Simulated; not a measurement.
# B2Au, a composed functional: a self-consistent calculation at fixed positions

Program: an electronic-structure code (development build), plane waves with its own PAW datasets. The cell matches entry 1510576 of the Crystallography Open Database, at 1.031 times its volume per atom.

## Input

Lengths are in Å, energies in eV and positions fractional. Keys for the starting density, mixing and convergence are left out.

```yaml
crystal:
  lattice:
    - [3.172014, 0.0, 0.0]
    - [-1.586007, 2.747045, 0.0]
    - [0.0, 0.0, 3.555889]
  atoms:
    - { symbol: B, position: [0.3333, 0.6667, 0.5] }
    - { symbol: B, position: [0.6666, 0.3333, 0.5] }
    - { symbol: Au, position: [0.0, 0.0, 0.0] }
kpoints:
  mp_grid: { grid: [7, 7, 5], shift: [0.0, 0.0, 0.5] }
magnetization:
  spin_polarized: false
scf:
  occupations: { method: fermi_dirac, width: 0.0161 }
  lower_state_search: "off"
hamiltonian:
  pseudopotentials: { kind: paw }
  xc: { exchange: rpw86, correlation: lyp }
basis:
  ecutwfc: 420
```

## Result

- Free energy: -13528.1656 eV per cell, -4509.3885 eV per atom (its zero depends on the PAW datasets)
- Energy extrapolated to zero smearing: -13528.1645 eV per cell
- Valence electrons: 25
- k-points at the start of the run: 48
- Spin: not polarised

Electrons near each atom are the smooth valence density's integral over a sphere (radii in Å: B 1.15, Au 1.40). The spheres may overlap, only waves up to 11 Å⁻¹ are summed, and the values aren't ionic charges.

| Atom | Electrons |
|---|---|
| B 1 | 3.07 |
| B 2 | 3.07 |
| Au 3 | 17.94 |

Long-wave Fourier components of the smooth valence density, as its integral over the cell times exp(-iG·r), in electrons:

| h k l | d, Å | Re | Im |
|---|---|---|---|
| 0 0 1 | 3.556 | 9.71 | 0.00 |
| 0 1 0 | 2.747 | 9.57 | 0.00 |
| 1 0 0 | 2.747 | 9.57 | 0.00 |
| 1 -1 0 | 2.747 | 9.57 | 0.00 |
| 0 1 1 | 2.174 | 8.82 | 0.00 |
| 0 1 -1 | 2.174 | 8.82 | 0.00 |
| 1 0 1 | 2.174 | 8.82 | 0.00 |
| 1 0 -1 | 2.174 | 8.82 | 0.00 |
| 1 -1 1 | 2.174 | 8.82 | 0.00 |
| 1 -1 -1 | 2.174 | 8.82 | 0.00 |
| 0 0 2 | 1.778 | 6.56 | 0.00 |
| 1 1 0 | 1.586 | 4.43 | 0.00 |
| 1 -2 0 | 1.586 | 4.43 | 0.00 |
| 2 -1 0 | 1.586 | 4.43 | 0.00 |

This state isn't known to be the ground state.
